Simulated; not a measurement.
# Sn2As2Se2, HSE06: a self-consistent calculation at fixed positions

Program: an electronic-structure code (development build), plane waves with its own PAW datasets. The cell is a known structure type with other elements put in, then strained and with its atoms displaced. It was generated, and needn't be a real material.

## Input

Lengths are in Å, energies in eV and positions fractional. Keys for the starting density, mixing and convergence are left out.

```yaml
crystal:
  lattice:
    - [2.061327, 3.579777, -0.019466]
    - [-2.050839, 3.573722, -0.034287]
    - [0.043436, -0.090946, 12.082939]
  atoms:
    - { symbol: Sn, position: [0.990735, 0.997706, 0.336249] }
    - { symbol: Sn, position: [0.033754, 0.003538, 0.872453] }
    - { symbol: As, position: [0.32154, 0.339513, 0.486845] }
    - { symbol: As, position: [0.667028, 0.631409, 0.964871] }
    - { symbol: Se, position: [0.682384, 0.634819, 0.642397] }
    - { symbol: Se, position: [0.320276, 0.384507, 0.146485] }
kpoints:
  mp_grid: { grid: [3, 3, 1], shift: [0, 0, 0] }
magnetization:
  spin_polarized: false
scf:
  occupations: { method: fermi_dirac }
hamiltonian:
  pseudopotentials: { kind: paw }
  xc: hse06
basis:
  ecutwfc: 420
```

## Result

The hybrid ran on the mesh above. Its free energy and density were then corrected to a 5×5×2 mesh, by adding the change that a PBE run showed between the two meshes.

- Free energy: -32709.4758 eV per cell, -5451.5793 eV per atom (its zero depends on the PAW datasets)
- Valence electrons: 90
- k-points at the start of the run: 5
- Spin: not polarised

Electrons near each atom are the smooth valence density's integral over a sphere (radii in Å: Sn 1.40, As 1.40, Se 1.40). The spheres may overlap, only waves up to 11 Å⁻¹ are summed, and the values aren't ionic charges.

| Atom | Electrons |
|---|---|
| Sn 1 | 11.94 |
| Sn 2 | 12.21 |
| As 3 | 13.61 |
| As 4 | 13.99 |
| Se 5 | 14.62 |
| Se 6 | 14.68 |

Long-wave Fourier components of the smooth valence density, as its integral over the cell times exp(-iG·r), in electrons:

| h k l | d, Å | Re | Im |
|---|---|---|---|
| 0 0 1 | 12.082 | 1.81 | -0.13 |
| 0 0 2 | 6.041 | 12.3 | 2.23 |
| 0 0 3 | 4.027 | -0.02 | 11.4 |
| 1 1 0 | 3.576 | 0.77 | -2.11 |
| 1 0 0 | 3.570 | -2.12 | -1.61 |
| 0 1 0 | 3.560 | -11.8 | -0.19 |
| 1 1 -1 | 3.443 | -17.4 | -4.79 |
| 0 1 -1 | 3.428 | 15.0 | 7.88 |
| 1 0 -1 | 3.425 | 18.7 | 6.13 |
| 1 0 1 | 3.422 | -17.0 | 2.31 |
| 1 1 1 | 3.415 | 27.3 | -10.2 |
| 0 1 1 | 3.402 | -15.5 | 5.08 |
| 1 1 -2 | 3.098 | -14.9 | -21.8 |
| 0 1 -2 | 3.086 | -11.1 | -28.2 |

This state isn't known to be the ground state.
